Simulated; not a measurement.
# V3CeBi2, LDA: a self-consistent calculation at fixed positions

Program: an electronic-structure code (development build), plane waves with its own PAW datasets. The cell is disordered. It was generated, and needn't be a real material.

## Input

Lengths are in Å, energies in eV and positions fractional. Keys for the starting density, mixing and convergence are left out.

```yaml
crystal:
  lattice:
    - [5.453763, -0.16696, -0.010111]
    - [-0.157904, 5.457009, -0.44182]
    - [-0.019713, -0.825703, 5.104983]
  atoms:
    - { symbol: V, position: [0.816478, 0.65884, 0.474268] }
    - { symbol: V, position: [0.321911, 0.108984, 0.179187] }
    - { symbol: V, position: [0.289515, 0.910414, 0.61417] }
    - { symbol: Ce, position: [0.203898, 0.464661, 0.832923] }
    - { symbol: Bi, position: [0.70192, 0.791921, 0.008444] }
    - { symbol: Bi, position: [0.733817, 0.169699, 0.53322] }
kpoints:
  mp_grid: { grid: [4, 4, 4], shift: [0.0, 0.0, 0.5] }
magnetization:
  spin_polarized: false
scf:
  occupations: { method: fermi_dirac }
  lower_state_search: "off"
hamiltonian:
  pseudopotentials: { kind: paw }
  xc: lda
basis:
  ecutwfc: 420
```

## Result

- Free energy: -39145.5361 eV per cell, -6524.2560 eV per atom (its zero depends on the PAW datasets)
- Energy extrapolated to zero smearing: -39145.3115 eV per cell
- Valence electrons: 81
- k-points at the start of the run: 32
- Spin: not polarised

Electrons near each atom are the smooth valence density's integral over a sphere (radii in Å: V 1.40, Ce 1.40, Bi 1.40). The spheres may overlap, only waves up to 11 Å⁻¹ are summed, and the values aren't ionic charges.

| Atom | Electrons |
|---|---|
| V 1 | 12.01 |
| V 2 | 11.90 |
| V 3 | 11.97 |
| Ce 4 | 9.41 |
| Bi 5 | 13.04 |
| Bi 6 | 13.04 |

Long-wave Fourier components of the smooth valence density, as its integral over the cell times exp(-iG·r), in electrons:

| h k l | d, Å | Re | Im |
|---|---|---|---|
| 1 0 0 | 5.446 | -5.41 | 4.46 |
| 0 1 0 | 5.309 | 12.5 | 7.46 |
| 0 0 1 | 5.021 | -9.95 | 4.58 |
| 0 1 -1 | 4.181 | 0.89 | 8.70 |
| 1 -1 0 | 3.923 | -0.74 | -8.67 |
| 1 0 -1 | 3.720 | -8.40 | -11.6 |
| 1 1 0 | 3.691 | -19.8 | -4.00 |
| 1 0 1 | 3.664 | -1.52 | -5.24 |
| 1 -1 1 | 3.375 | 6.07 | 3.08 |
| 0 1 1 | 3.278 | -6.18 | -2.28 |
| 1 1 -1 | 3.261 | -10.6 | -6.89 |
| 1 -1 -1 | 2.870 | 22.2 | 18.8 |
| 1 1 1 | 2.751 | -13.1 | 11.8 |
| 2 0 0 | 2.723 | -32.7 | 8.01 |

This state isn't known to be the ground state.
